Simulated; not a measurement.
# CaAl2Ge2, PBEsol: a self-consistent calculation at fixed positions

Program: an electronic-structure code (development build), plane waves with its own PAW datasets. The cell is strained, with displaced atoms. It was generated, and needn't be a real material.

## Input

Lengths are in Å, energies in eV and positions fractional. Keys for the starting density, mixing and convergence are left out.

```yaml
crystal:
  lattice:
    - [4.056611, -0.002364, 0.003116]
    - [-2.030353, 3.512199, -0.002982]
    - [0.005355, -0.002826, 6.970528]
  atoms:
    - { symbol: Ca, position: [0.004117, 0.018572, 0.999557] }
    - { symbol: Al, position: [0.329837, 0.669915, 0.630016] }
    - { symbol: Al, position: [0.68129, 0.335627, 0.373185] }
    - { symbol: Ge, position: [0.318472, 0.663146, 0.260347] }
    - { symbol: Ge, position: [0.673945, 0.345504, 0.7439] }
kpoints:
  mp_grid: { grid: [5, 5, 3], shift: [0.0, 0.0, 0.0] }
magnetization:
  spin_polarized: false
scf:
  occupations: { method: tetrahedron }
  lower_state_search: "off"
hamiltonian:
  pseudopotentials: { kind: paw }
  xc: pbesol
basis:
  ecutwfc: 420
```

## Result

- Free energy: -11351.6438 eV per cell, -2270.3288 eV per atom (its zero depends on the PAW datasets)
- Valence electrons: 44
- k-points at the start of the run: 38
- Spin: not polarised

Electrons near each atom are the smooth valence density's integral over a sphere (radii in Å: Ca 1.40, Al 1.40, Ge 1.40). The spheres may overlap, only waves up to 11 Å⁻¹ are summed, and the values aren't ionic charges.

| Atom | Electrons |
|---|---|
| Ca 1 | 8.49 |
| Al 2 | 2.29 |
| Al 3 | 2.29 |
| Ge 4 | 13.36 |
| Ge 5 | 13.36 |

Long-wave Fourier components of the smooth valence density, as its integral over the cell times exp(-iG·r), in electrons:

| h k l | d, Å | Re | Im |
|---|---|---|---|
| 0 0 1 | 6.971 | 4.30 | 0.07 |
| 1 -1 0 | 3.514 | -5.64 | 0.03 |
| 0 1 0 | 3.511 | -6.09 | -0.41 |
| 1 0 0 | 3.511 | -3.76 | -0.37 |
| 0 0 2 | 3.485 | -14.8 | 0.60 |
| 1 -1 1 | 3.140 | 23.2 | 1.22 |
| 1 0 1 | 3.137 | -10.6 | -0.37 |
| 0 1 -1 | 3.137 | -9.31 | -0.48 |
| 1 -1 -1 | 3.136 | -9.57 | -0.56 |
| 0 1 1 | 3.135 | 22.8 | -1.36 |
| 1 0 -1 | 3.134 | 23.8 | 0.54 |
| 1 -1 2 | 2.477 | 12.2 | 0.61 |
| 1 0 2 | 2.475 | 13.6 | -0.10 |
| 0 1 -2 | 2.474 | 15.2 | -0.58 |

This state isn't known to be the ground state.
